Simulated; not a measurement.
# Pb4As2O6F4, a composed functional: a self-consistent calculation at fixed positions

Program: an electronic-structure code (development build), plane waves with its own PAW datasets. The cell is a known structure type with other elements put in, then strained and with its atoms displaced. It was generated, and needn't be a real material.

## Input

Lengths are in Å, energies in eV and positions fractional. Keys for the starting density, mixing and convergence are left out.

```yaml
crystal:
  lattice:
    - [6.019224, 0.069906, 0.019819]
    - [0.060255, 5.207129, -0.022534]
    - [-0.076357, -0.039119, 8.780575]
  atoms:
    - { symbol: Pb, position: [0.290809, 0.270142, 0.44337] }
    - { symbol: Pb, position: [0.706435, 0.740332, 0.54148] }
    - { symbol: Pb, position: [0.531785, 0.26561, 0.827587] }
    - { symbol: Pb, position: [0.469989, 0.762223, 0.157162] }
    - { symbol: As, position: [0.770383, 0.235259, 0.323679] }
    - { symbol: As, position: [0.226435, 0.750936, 0.675517] }
    - { symbol: O, position: [0.731338, 0.246658, 0.130455] }
    - { symbol: O, position: [0.253356, 0.73443, 0.872639] }
    - { symbol: O, position: [0.608845, 0.017475, 0.353913] }
    - { symbol: O, position: [0.389144, 0.529706, 0.651677] }
    - { symbol: O, position: [0.408659, 0.987939, 0.645506] }
    - { symbol: O, position: [0.604702, 0.493641, 0.345188] }
    - { symbol: F, position: [0.229805, 0.274857, 0.095439] }
    - { symbol: F, position: [0.757625, 0.740082, 0.905972] }
    - { symbol: F, position: [0.893888, 0.244373, 0.673939] }
    - { symbol: F, position: [0.120809, 0.748006, 0.333182] }
kpoints:
  mp_grid: { grid: [3, 4, 2], shift: [0.0, 0.5, 0.5] }
magnetization:
  spin_polarized: false
scf:
  occupations: { method: methfessel_paxton, width: 0.0179 }
  lower_state_search: "off"
hamiltonian:
  pseudopotentials: { kind: paw }
  xc: { exchange: r2scan, correlation: pbesol }
basis:
  ecutwfc: 500
```

## Result

- Free energy: -64137.6807 eV per cell, -4008.6050 eV per atom (its zero depends on the PAW datasets)
- Energy extrapolated to zero smearing: -64137.6808 eV per cell
- Valence electrons: 150
- k-points at the start of the run: 12
- Spin: not polarised

Electrons near each atom are the smooth valence density's integral over a sphere (radii in Å: Pb 1.40, As 1.40, O 0.95, F 0.96). The spheres may overlap, only waves up to 11 Å⁻¹ are summed, and the values aren't ionic charges.

| Atom | Electrons |
|---|---|
| Pb 1 | 11.86 |
| Pb 2 | 11.94 |
| Pb 3 | 11.76 |
| Pb 4 | 11.71 |
| As 5 | 16.82 |
| As 6 | 16.75 |
| O 7 | 5.67 |
| O 8 | 5.64 |
| O 9 | 6.11 |
| O 10 | 6.17 |
| O 11 | 5.90 |
| O 12 | 5.95 |
| F 13 | 6.61 |
| F 14 | 6.62 |
| F 15 | 6.66 |
| F 16 | 6.67 |

Long-wave Fourier components of the smooth valence density, as its integral over the cell times exp(-iG·r), in electrons:

| h k l | d, Å | Re | Im |
|---|---|---|---|
| 0 0 1 | 8.780 | -24.4 | -0.59 |
| 1 0 0 | 6.018 | -31.8 | 0.00 |
| 0 1 0 | 5.206 | -2.67 | 0.79 |
| 1 0 -1 | 4.976 | -16.8 | -0.46 |
| 1 0 1 | 4.952 | 15.0 | 0.25 |
| 0 1 -1 | 4.495 | 15.1 | 1.76 |
| 0 1 1 | 4.461 | -16.6 | -1.89 |
| 0 0 2 | 4.390 | -16.3 | 0.75 |
| 1 1 0 | 3.983 | 15.9 | 2.36 |
| 1 -1 0 | 3.893 | -15.0 | 3.93 |
| 1 1 -1 | 3.641 | 5.78 | -2.79 |
| 1 1 1 | 3.614 | -5.14 | 0.70 |
| 1 -1 1 | 3.563 | 7.72 | -0.07 |
| 1 0 -2 | 3.556 | 19.6 | -0.42 |

This state isn't known to be the ground state.
